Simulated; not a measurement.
# MnCoS2, a composed functional: a self-consistent calculation at fixed positions

Program: an electronic-structure code (development build), plane waves with its own PAW datasets. The cell is a known structure type with other elements put in, at an estimated volume. It was generated, and needn't be a real material.

## Input

Lengths are in Å, energies in eV and positions fractional. Keys for the starting density, mixing and convergence are left out.

```yaml
crystal:
  lattice:
    - [1.67594537, 2.90282006, 0.0]
    - [-1.67594537, 2.90282006, 0.0]
    - [0.0, -1.93521371, 7.02188789]
  atoms:
    - { symbol: Mn, position: [0.0, 0.0, 0.0], spin: 4.5 }
    - { symbol: Co, position: [0.5, 0.5, 0.5], spin: 3.0 }
    - { symbol: S, position: [0.11215, 0.11215, 0.33645] }
    - { symbol: S, position: [0.88785, 0.88785, 0.66355] }
kpoints:
  mp_grid: { grid: [4, 4, 2], shift: [0, 0, 0] }
magnetization:
  spin_polarized: true
scf:
  occupations: { method: methfessel_paxton, width: 0.0388 }
hamiltonian:
  pseudopotentials: { kind: paw }
  xc: { exchange: pbesol, correlation: pbesol, exx: { coeff: 0.263 } }
basis:
  ecutwfc: 420
```

## Result

The hybrid ran on the mesh above. Its free energy and density were then corrected to a 6×6×3 mesh, by adding the change that a PBEsol run showed between the two meshes.

- Free energy: -10761.4603 eV per cell, -2690.3651 eV per atom (its zero depends on the PAW datasets)
- Valence electrons: 44
- k-points at the start of the run: 14
- Spin: collinear
- Total spin moment of the cell: about 4.0 μB

Electrons near each atom are the smooth valence density's integral over a sphere (radii in Å: Mn 1.40, Co 1.39, S 1.32). The spheres may overlap, only waves up to 11 Å⁻¹ are summed, and the values aren't ionic charges. The spin moments are the program's own, from other spheres that don't overlap.

| Atom | Electrons | Spin moment, μB |
|---|---|---|
| Mn 1 | 13.94 | 4.04 |
| Co 2 | 17.33 | -0.25 |
| S 3 | 5.55 | 0.01 |
| S 4 | 5.55 | 0.01 |

Long-wave Fourier components of the smooth valence density, as its integral over the cell times exp(-iG·r), in electrons:

| h k l | d, Å | Re | Im |
|---|---|---|---|
| 0 0 1 | 7.022 | -7.52 | 0.00 |
| 0 0 2 | 3.511 | 21.6 | 0.00 |
| 0 1 0 | 2.876 | 1.42 | 0.00 |
| 1 0 0 | 2.876 | 1.42 | 0.00 |
| 1 1 -1 | 2.876 | 1.42 | 0.00 |
| 1 0 -1 | 2.799 | 22.8 | 0.00 |
| 0 1 -1 | 2.799 | 22.8 | 0.00 |
| 1 1 0 | 2.799 | 22.8 | 0.00 |
| 0 1 1 | 2.542 | 17.2 | 0.00 |
| 1 0 1 | 2.542 | 17.2 | 0.00 |
| 1 1 -2 | 2.542 | 17.2 | 0.00 |
| 0 1 -2 | 2.390 | -5.03 | 0.00 |
| 1 0 -2 | 2.390 | -5.03 | 0.00 |
| 1 1 1 | 2.390 | -5.03 | 0.00 |

This state isn't known to be the ground state.
